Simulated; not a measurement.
# N4Ca8, PBE: a self-consistent calculation at fixed positions

Program: an electronic-structure code (development build), plane waves with its own PAW datasets. The cell is disordered. It was generated, and needn't be a real material.

## Input

Lengths are in Å, energies in eV and positions fractional. Keys for the starting density, mixing and convergence are left out.

```yaml
crystal:
  lattice:
    - [6.299852, 0.426754, 1.280254]
    - [-0.822634, 6.784521, -1.532622]
    - [-0.535758, 0.017969, 6.461817]
  atoms:
    - { symbol: "N", position: [0.623975, 0.161801, 0.071581] }
    - { symbol: "N", position: [0.608459, 0.736362, 0.105149] }
    - { symbol: "N", position: [0.213409, 0.727907, 0.50254] }
    - { symbol: "N", position: [0.929139, 0.999974, 0.367755] }
    - { symbol: Ca, position: [0.908613, 0.628138, 0.270187] }
    - { symbol: Ca, position: [0.559205, 0.05645, 0.68157] }
    - { symbol: Ca, position: [0.325154, 0.973019, 0.260118] }
    - { symbol: Ca, position: [0.343376, 0.63965, 0.828362] }
    - { symbol: Ca, position: [0.990623, 0.32993, 0.612154] }
    - { symbol: Ca, position: [0.024488, 0.196134, 0.050561] }
    - { symbol: Ca, position: [0.890508, 0.77763, 0.77588] }
    - { symbol: Ca, position: [0.42096, 0.453018, 0.270728] }
kpoints:
  mp_grid: { grid: [3, 3, 3], shift: [0.0, 0.0, 0.5] }
magnetization:
  spin_polarized: false
scf:
  occupations: { method: fermi_dirac, width: 0.0206 }
  lower_state_search: "off"
hamiltonian:
  pseudopotentials: { kind: paw }
  xc: pbe
basis:
  ecutwfc: 420
```

## Result

- Free energy: -16068.4467 eV per cell, -1339.0372 eV per atom (its zero depends on the PAW datasets)
- Energy extrapolated to zero smearing: -16068.4412 eV per cell
- Valence electrons: 100
- k-points at the start of the run: 14
- Spin: not polarised

Electrons near each atom are the smooth valence density's integral over a sphere (radii in Å: N 1.02, Ca 1.40). The spheres may overlap, only waves up to 11 Å⁻¹ are summed, and the values aren't ionic charges.

| Atom | Electrons |
|---|---|
| N 1 | 4.46 |
| N 2 | 4.50 |
| N 3 | 4.55 |
| N 4 | 4.46 |
| Ca 5 | 8.51 |
| Ca 6 | 8.39 |
| Ca 7 | 8.52 |
| Ca 8 | 8.50 |
| Ca 9 | 8.48 |
| Ca 10 | 8.50 |
| Ca 11 | 8.49 |
| Ca 12 | 8.50 |

Long-wave Fourier components of the smooth valence density, as the integral over the cell of the density times exp(-iG·r), in electrons:

| h k l | d, Å | Re | Im |
|---|---|---|---|
| 0 1 0 | 6.836 | 3.21 | 7.13 |
| 1 0 0 | 6.382 | 4.83 | -2.59 |
| 0 0 1 | 6.313 | 0.87 | -7.49 |
| 0 1 -1 | 5.173 | 3.16 | -2.66 |
| 1 -1 0 | 4.842 | -4.63 | 7.27 |
| 1 0 1 | 4.732 | -9.80 | 6.47 |
| 1 1 0 | 4.506 | -1.00 | 2.38 |
| 1 -1 1 | 4.319 | -3.12 | -5.13 |
| 1 0 -1 | 4.278 | -2.36 | 1.46 |
| 0 1 1 | 4.241 | -1.74 | -0.72 |
| 1 1 -1 | 3.774 | 8.40 | -2.24 |
| 1 1 1 | 3.570 | -6.78 | -6.14 |
| 1 -1 -1 | 3.495 | 17.9 | 14.4 |
| 0 2 0 | 3.418 | -5.05 | -12.6 |

This state isn't known to be the ground state.
